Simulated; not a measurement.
# Au4Pr2Si4, PBE: a self-consistent calculation at fixed positions

Program: an electronic-structure code (development build), plane waves with its own PAW datasets. The cell is a crystal's, with a point defect. It was generated, and needn't be a real material.

## Input

Lengths are in Å, energies in eV and positions fractional. Keys for the starting density, mixing and convergence are left out.

```yaml
crystal:
  lattice:
    - [-2.196662, 6.593845, 5.205728]
    - [4.396396, 0.002344, -0.001672]
    - [2.20135, 2.199536, -5.20576]
  atoms:
    - { symbol: Au, position: [0.012909, 0.983277, 0.007688] }
    - { symbol: Pr, position: [0.484785, 0.987358, 0.496751] }
    - { symbol: Si, position: [0.190707, 0.360237, 0.424833] }
    - { symbol: Si, position: [0.693827, 0.397227, 0.915975] }
    - { symbol: Si, position: [0.290557, 0.634505, 0.073252] }
    - { symbol: Si, position: [0.799213, 0.636111, 0.556936] }
    - { symbol: Au, position: [0.363865, 0.228627, 0.865837] }
    - { symbol: Pr, position: [0.885233, 0.250207, 0.395198] }
    - { symbol: Au, position: [0.141268, 0.761348, 0.630474] }
    - { symbol: Au, position: [0.62345, 0.733674, 0.125016] }
kpoints:
  mp_grid: { grid: [3, 5, 4], shift: [0.5, 0.0, 0.5] }
magnetization:
  spin_polarized: false
scf:
  occupations: { method: fermi_dirac }
  lower_state_search: "off"
hamiltonian:
  pseudopotentials: { kind: paw }
  xc: pbe
basis:
  ecutwfc: 420
```

## Result

- Free energy: -69009.8991 eV per cell, -6900.9899 eV per atom (its zero depends on the PAW datasets)
- Energy extrapolated to zero smearing: -69009.4922 eV per cell
- Valence electrons: 118
- k-points at the start of the run: 30
- Spin: not polarised

Electrons near each atom are the smooth valence density's integral over a sphere (radii in Å: Au 1.40, Pr 1.40, Si 1.40). The spheres may overlap, only waves up to 11 Å⁻¹ are summed, and the values aren't ionic charges.

| Atom | Electrons |
|---|---|
| Au 1 | 17.65 |
| Pr 2 | 10.37 |
| Si 3 | 3.67 |
| Si 4 | 3.33 |
| Si 5 | 3.40 |
| Si 6 | 3.66 |
| Au 7 | 17.95 |
| Pr 8 | 10.82 |
| Au 9 | 18.01 |
| Au 10 | 17.95 |

Long-wave Fourier components of the smooth valence density, as its integral over the cell times exp(-iG·r), in electrons:

| h k l | d, Å | Re | Im |
|---|---|---|---|
| 1 0 0 | 8.101 | 2.16 | -9.61 |
| 0 0 1 | 5.448 | 9.79 | 5.38 |
| 1 0 -1 | 5.205 | -30.6 | 0.34 |
| 1 -1 -1 | 4.051 | 15.7 | 4.22 |
| 1 0 1 | 4.050 | 18.7 | 5.11 |
| 2 0 0 | 4.050 | 12.0 | -7.64 |
| 0 1 0 | 4.049 | 18.1 | 8.86 |
| 0 1 1 | 3.866 | 11.4 | 0.40 |
| 1 -1 0 | 3.862 | 11.5 | -8.43 |
| 2 0 -1 | 3.763 | 12.3 | 3.97 |
| 1 1 0 | 3.421 | 2.30 | -1.69 |
| 2 -1 -1 | 3.421 | 2.13 | 1.71 |
| 1 1 1 | 3.111 | -18.7 | 0.20 |
| 2 -1 0 | 3.107 | -19.8 | 1.38 |

This state isn't known to be the ground state.
